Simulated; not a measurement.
# NTb, PBE0: a self-consistent calculation at fixed positions

Program: an electronic-structure code (development build), plane waves with its own PAW datasets. The cell is a known structure type with other elements put in, at an estimated volume. It was generated, and needn't be a real material.

## Input

Lengths are in Å, energies in eV and positions fractional. Keys for the starting density, mixing and convergence are left out.

```yaml
crystal:
  lattice:
    - [0.0, 2.570202, 2.570202]
    - [2.570202, 0.0, 2.570202]
    - [2.570202, 2.570202, 0.0]
  atoms:
    - { symbol: "N", position: [0.0, 0.0, 0.0] }
    - { symbol: Tb, position: [0.5, 0.5, 0.5], spin: 6.0 }
kpoints:
  mp_grid: { grid: [6, 6, 6], shift: [0, 0, 0] }
magnetization:
  spin_polarized: true
scf:
  occupations: { method: fermi_dirac, width: 0.0119 }
hamiltonian:
  pseudopotentials: { kind: paw }
  xc: pbe0
basis:
  ecutwfc: 420
```

## Result

- Free energy: -10330.9134 eV per cell, -5165.4567 eV per atom (its zero depends on the PAW datasets)
- Energy extrapolated to zero smearing: -10330.9134 eV per cell
- Valence electrons: 24
- k-points at the start of the run: 16
- Spin: collinear
- Total spin moment of the cell: about 6.0 μB

Electrons near each atom are the smooth valence density's integral over a sphere (radii in Å: N 1.02, Tb 1.40). The spheres may overlap, only waves up to 11 Å⁻¹ are summed, and the values aren't ionic charges. The spin moments are the program's own, from other spheres that don't overlap.

| Atom | Electrons | Spin moment, μB |
|---|---|---|
| N 1 | 4.75 | -0.08 |
| Tb 2 | 16.62 | 5.98 |

Long-wave Fourier components of the smooth valence density, as its integral over the cell times exp(-iG·r), in electrons:

| h k l | d, Å | Re | Im |
|---|---|---|---|
| 0 0 1 | 2.968 | -7.90 | 0.00 |
| 0 1 0 | 2.968 | -7.90 | 0.00 |
| 1 0 0 | 2.968 | -7.90 | 0.00 |
| 1 1 1 | 2.968 | -7.90 | 0.00 |
| 0 1 1 | 2.570 | 13.1 | 0.00 |
| 1 0 1 | 2.570 | 13.1 | 0.00 |
| 1 1 0 | 2.570 | 13.1 | 0.00 |
| 0 1 -1 | 1.817 | 8.21 | 0.00 |
| 1 0 -1 | 1.817 | 8.21 | 0.00 |
| 1 1 2 | 1.817 | 8.21 | 0.00 |
| 1 2 1 | 1.817 | 8.21 | 0.00 |
| 1 -1 0 | 1.817 | 8.21 | 0.00 |
| 2 1 1 | 1.817 | 8.21 | 0.00 |
| 0 1 2 | 1.550 | -3.94 | 0.00 |

This state isn't known to be the ground state. A hybrid can settle in a wrong state on a partly filled d or f shell, so these values are doubtful.
